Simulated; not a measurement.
# Hg4O6K4, a composed functional: a self-consistent calculation at fixed positions

Program: an electronic-structure code (development build), plane waves with its own PAW datasets. The cell is a known structure type with other elements put in, at an estimated volume. It was generated, and needn't be a real material.

## Input

Lengths are in Å, energies in eV and positions fractional. Keys for the starting density, mixing and convergence are left out.

```yaml
crystal:
  lattice:
    - [6.384584, 0.0, 0.0]
    - [0.0, 6.689039, 0.0]
    - [-2.872526, 0.0, 5.889558]
  atoms:
    - { symbol: Hg, position: [0.33, 0.1243, 0.0676] }
    - { symbol: Hg, position: [0.67, 0.6243, 0.4324] }
    - { symbol: Hg, position: [0.67, 0.8757, 0.9324] }
    - { symbol: Hg, position: [0.33, 0.3757, 0.5676] }
    - { symbol: O, position: [0.3984, 0.3856, 0.2673] }
    - { symbol: O, position: [0.6016, 0.8856, 0.2327] }
    - { symbol: O, position: [0.6016, 0.6144, 0.7327] }
    - { symbol: O, position: [0.3984, 0.1144, 0.7673] }
    - { symbol: K, position: [0.1809, 0.8502, 0.4224] }
    - { symbol: K, position: [0.8191, 0.3502, 0.0776] }
    - { symbol: K, position: [0.8191, 0.1498, 0.5776] }
    - { symbol: K, position: [0.1809, 0.6498, 0.9224] }
    - { symbol: O, position: [0.0, 0.0, 0.0] }
    - { symbol: O, position: [0.0, 0.5, 0.5] }
kpoints:
  mp_grid: { grid: [3, 3, 3], shift: [0.0, 0.5, 0.5] }
magnetization:
  spin_polarized: false
scf:
  occupations: { method: gaussian, width: 0.1273 }
  lower_state_search: "off"
hamiltonian:
  pseudopotentials: { kind: paw }
  xc: { exchange: r2scan, correlation: pbesol }
basis:
  ecutwfc: 500
```

## Result

- Free energy: -64966.2328 eV per cell, -4640.4452 eV per atom (its zero depends on the PAW datasets)
- Energy extrapolated to zero smearing: -64966.2328 eV per cell
- Valence electrons: 152
- k-points at the start of the run: 10
- Spin: not polarised

Electrons near each atom are the smooth valence density's integral over a sphere (radii in Å: Hg 1.40, O 0.95, K 1.40). The spheres may overlap, only waves up to 11 Å⁻¹ are summed, and the values aren't ionic charges.

| Atom | Electrons |
|---|---|
| Hg 1 | 18.76 |
| Hg 2 | 18.76 |
| Hg 3 | 18.76 |
| Hg 4 | 18.76 |
| O 5 | 5.65 |
| O 6 | 5.65 |
| O 7 | 5.65 |
| O 8 | 5.65 |
| K 9 | 7.88 |
| K 10 | 7.88 |
| K 11 | 7.88 |
| K 12 | 7.88 |
| O 13 | 5.67 |
| O 14 | 5.67 |

Long-wave Fourier components of the smooth valence density, as its integral over the cell times exp(-iG·r), in electrons:

| h k l | d, Å | Re | Im |
|---|---|---|---|
| 1 0 0 | 5.738 | -27.8 | 0.00 |
| 0 1 1 | 4.420 | 39.9 | 0.00 |
| 0 1 -1 | 4.420 | 39.9 | 0.00 |
| 1 1 0 | 4.355 | -28.0 | 0.00 |
| 1 -1 0 | 4.355 | 28.0 | 0.00 |
| 1 1 -1 | 4.241 | -2.65 | 0.00 |
| 1 -1 -1 | 4.241 | -2.65 | 0.00 |
| 0 2 0 | 3.345 | 6.04 | 0.00 |
| 1 0 -2 | 3.265 | 29.3 | 0.00 |
| 1 1 1 | 3.050 | -22.0 | 0.00 |
| 1 -1 1 | 3.050 | -22.0 | 0.00 |
| 0 0 2 | 2.945 | 35.2 | 0.00 |
| 1 1 -2 | 2.934 | -9.80 | 0.00 |
| 1 -1 -2 | 2.934 | 9.80 | 0.00 |

This state isn't known to be the ground state.
